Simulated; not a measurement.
# Cs2Se6Tb2Zn2, PBEsol: a self-consistent calculation at fixed positions

Program: an electronic-structure code (development build), plane waves with its own PAW datasets. The cell is disordered. It was generated, and needn't be a real material.

## Input

Lengths are in Å, energies in eV and positions fractional. Keys for the starting density, mixing and convergence are left out.

```yaml
crystal:
  lattice:
    - [7.390457, 0.471568, 1.078886]
    - [0.992154, 6.824238, -1.32054]
    - [-1.255392, 1.192459, 6.994537]
  atoms:
    - { symbol: Cs, position: [0.635859, 0.683318, 0.959031] }
    - { symbol: Cs, position: [0.627381, 0.185565, 0.624802] }
    - { symbol: Se, position: [0.053474, 0.201718, 0.787622] }
    - { symbol: Se, position: [0.12353, 0.657611, 0.723242] }
    - { symbol: Tb, position: [0.117271, 0.395836, 0.272825] }
    - { symbol: Tb, position: [0.071525, 0.870081, 0.108808] }
    - { symbol: Se, position: [0.759548, 0.636314, 0.504218] }
    - { symbol: Se, position: [0.456317, 0.284058, 0.045637] }
    - { symbol: Se, position: [0.42266, 0.62029, 0.396153] }
    - { symbol: Se, position: [0.265322, 0.937841, 0.581747] }
    - { symbol: Zn, position: [0.777088, 0.225229, 0.192577] }
    - { symbol: Zn, position: [0.407432, 0.011251, 0.2656] }
kpoints:
  mp_grid: { grid: [3, 3, 3], shift: [0.0, 0.0, 0.0] }
magnetization:
  spin_polarized: false
scf:
  occupations: { method: fermi_dirac }
  lower_state_search: "off"
hamiltonian:
  pseudopotentials: { kind: paw }
  xc: pbesol
basis:
  ecutwfc: 420
```

## Result

- Free energy: -69947.6812 eV per cell, -5828.9734 eV per atom (its zero depends on the PAW datasets)
- Energy extrapolated to zero smearing: -69946.7674 eV per cell
- Valence electrons: 176
- k-points at the start of the run: 14
- Spin: not polarised

Electrons near each atom are the smooth valence density's integral over a sphere (radii in Å: Cs 1.40, Se 1.40, Tb 1.40, Zn 1.40). The spheres may overlap, only waves up to 11 Å⁻¹ are summed, and the values aren't ionic charges.

| Atom | Electrons |
|---|---|
| Cs 1 | 6.69 |
| Cs 2 | 6.70 |
| Se 3 | 14.82 |
| Se 4 | 14.79 |
| Tb 5 | 16.79 |
| Tb 6 | 16.80 |
| Se 7 | 14.78 |
| Se 8 | 14.99 |
| Se 9 | 14.91 |
| Se 10 | 14.88 |
| Zn 11 | 11.08 |
| Zn 12 | 11.13 |

Long-wave Fourier components of the smooth valence density, as its integral over the cell times exp(-iG·r), in electrons:

| h k l | d, Å | Re | Im |
|---|---|---|---|
| 1 0 0 | 7.369 | 7.47 | -29.6 |
| 0 0 1 | 7.197 | -8.87 | -18.4 |
| 0 1 0 | 6.908 | -2.79 | 0.77 |
| 1 1 0 | 5.540 | 8.12 | -10.3 |
| 1 0 -1 | 5.185 | 7.85 | -14.3 |
| 1 0 1 | 5.114 | 9.01 | 17.8 |
| 0 1 -1 | 5.095 | 20.5 | -29.2 |
| 0 1 1 | 4.880 | 1.32 | -21.0 |
| 1 -1 0 | 4.654 | -6.69 | -15.2 |
| 1 1 -1 | 4.489 | 4.00 | 23.5 |
| 1 1 1 | 4.298 | 14.4 | 27.4 |
| 1 -1 1 | 3.945 | 16.4 | -4.66 |
| 1 -1 -1 | 3.873 | 5.09 | -9.14 |
| 2 0 0 | 3.685 | 6.93 | -19.7 |

This state isn't known to be the ground state.
